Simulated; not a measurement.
# Ca2BrP, a composed functional: a self-consistent calculation at fixed positions

Program: an electronic-structure code (development build), plane waves with its own PAW datasets. The cell is a crystal's, with a point defect. It was generated, and needn't be a real material.

## Input

Lengths are in Å, energies in eV and positions fractional. Keys for the starting density, mixing and convergence are left out.

```yaml
crystal:
  lattice:
    - [4.272289, -0.030619, -0.004458]
    - [-2.162662, 3.710836, 0.003085]
    - [-2.152635, 1.248849, 7.255664]
  atoms:
    - { symbol: Ca, position: [0.214049, 0.802158, 0.683777] }
    - { symbol: Ca, position: [0.766682, 0.209865, 0.307341] }
    - { symbol: Br, position: [0.006382, 0.994867, 0.004289] }
    - { symbol: P, position: [0.512171, 0.522933, 0.498826] }
kpoints:
  mp_grid: { grid: [5, 5, 3], shift: [0.5, 0.0, 0.5] }
magnetization:
  spin_polarized: false
scf:
  occupations: { method: fermi_dirac, width: 0.0328 }
  lower_state_search: "off"
hamiltonian:
  pseudopotentials: { kind: paw }
  xc: { exchange: r2scan, correlation: pbesol }
basis:
  ecutwfc: 500
```

## Result

- Free energy: -7218.3634 eV per cell, -1804.5909 eV per atom (its zero depends on the PAW datasets)
- Energy extrapolated to zero smearing: -7218.3634 eV per cell
- Valence electrons: 32
- k-points at the start of the run: 38
- Spin: not polarised

Electrons near each atom are the smooth valence density's integral over a sphere (radii in Å: Ca 1.40, Br 1.40, P 1.39). The spheres may overlap, only waves up to 11 Å⁻¹ are summed, and the values aren't ionic charges.

| Atom | Electrons |
|---|---|
| Ca 1 | 8.42 |
| Ca 2 | 8.41 |
| Br 3 | 6.13 |
| P 4 | 4.67 |

Long-wave Fourier components of the smooth valence density, as the integral over the cell of the density times exp(-iG·r), in electrons:

| h k l | d, Å | Re | Im |
|---|---|---|---|
| 0 0 1 | 7.253 | -5.04 | -0.39 |
| 1 -1 -1 | 3.670 | 0.29 | -0.42 |
| 0 1 0 | 3.643 | 4.86 | 0.40 |
| 0 0 2 | 3.627 | -2.48 | -0.69 |
| 1 0 0 | 3.623 | 3.26 | 0.20 |
| 1 -1 0 | 3.519 | -4.89 | -1.22 |
| 0 1 1 | 3.499 | -6.19 | -0.21 |
| 1 0 -1 | 3.484 | -5.93 | -0.67 |
| 1 -1 -2 | 3.075 | 15.9 | 0.51 |
| 0 1 -1 | 3.056 | 13.7 | -0.72 |
| 1 0 1 | 3.043 | 14.5 | 0.49 |
| 1 -1 1 | 2.826 | 8.95 | 0.63 |
| 0 1 2 | 2.817 | 6.01 | 0.24 |
| 1 0 -2 | 2.810 | 7.13 | 0.21 |

This state isn't known to be the ground state.
